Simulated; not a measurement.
# Zn2CaBi2, PBE: a self-consistent calculation at fixed positions

Program: an electronic-structure code (development build), plane waves with its own PAW datasets. The cell is a known structure type with other elements put in, then strained and with its atoms displaced. It was generated, and needn't be a real material.

## Input

Lengths are in Å, energies in eV and positions fractional. Keys for the starting density, mixing and convergence are left out.

```yaml
crystal:
  lattice:
    - [0.112675, 4.640906, 0.006874]
    - [4.772185, 0.112675, -0.10968]
    - [2.583764, 2.367933, -6.21845]
  atoms:
    - { symbol: Zn, position: [0.367412, 0.399586, 0.220995] }
    - { symbol: Zn, position: [0.599454, 0.573178, 0.798046] }
    - { symbol: Ca, position: [0.988664, 0.970613, 0.998787] }
    - { symbol: Bi, position: [0.732559, 0.27926, 0.519031] }
    - { symbol: Bi, position: [0.229881, 0.78988, 0.478791] }
kpoints:
  mp_grid: { grid: [4, 4, 3], shift: [0.0, 0.5, 0.5] }
magnetization:
  spin_polarized: false
scf:
  occupations: { method: fermi_dirac }
  lower_state_search: "off"
hamiltonian:
  pseudopotentials: { kind: paw }
  xc: pbe
basis:
  ecutwfc: 420
```

## Result

- Free energy: -33248.5440 eV per cell, -6649.7088 eV per atom (its zero depends on the PAW datasets)
- Energy extrapolated to zero smearing: -33248.5016 eV per cell
- Valence electrons: 64
- k-points at the start of the run: 24
- Spin: not polarised

Electrons near each atom are the smooth valence density's integral over a sphere (radii in Å: Zn 1.40, Ca 1.40, Bi 1.40). The spheres may overlap, only waves up to 11 Å⁻¹ are summed, and the values aren't ionic charges.

| Atom | Electrons |
|---|---|
| Zn 1 | 11.19 |
| Zn 2 | 11.15 |
| Ca 3 | 8.29 |
| Bi 4 | 12.89 |
| Bi 5 | 12.87 |

Long-wave Fourier components of the smooth valence density, as its integral over the cell times exp(-iG·r), in electrons:

| h k l | d, Å | Re | Im |
|---|---|---|---|
| 0 0 1 | 6.162 | -11.5 | -0.42 |
| 0 1 1 | 4.514 | -5.19 | 0.61 |
| 0 1 0 | 4.377 | -9.31 | -0.28 |
| 1 0 0 | 4.346 | -7.54 | -1.02 |
| 1 0 1 | 4.333 | -12.2 | -0.53 |
| 1 1 1 | 3.406 | 5.94 | 5.57 |
| 1 -1 0 | 3.246 | 6.89 | -6.01 |
| 0 1 2 | 3.184 | 11.1 | 1.60 |
| 1 0 -1 | 3.082 | 15.4 | 1.87 |
| 0 0 2 | 3.081 | 6.37 | 2.10 |
| 1 0 2 | 3.068 | 15.7 | 0.94 |
| 0 1 -1 | 3.043 | 7.99 | 2.30 |
| 1 1 2 | 3.019 | 23.9 | 0.39 |
| 1 1 0 | 2.944 | 25.5 | 0.78 |

This state isn't known to be the ground state.
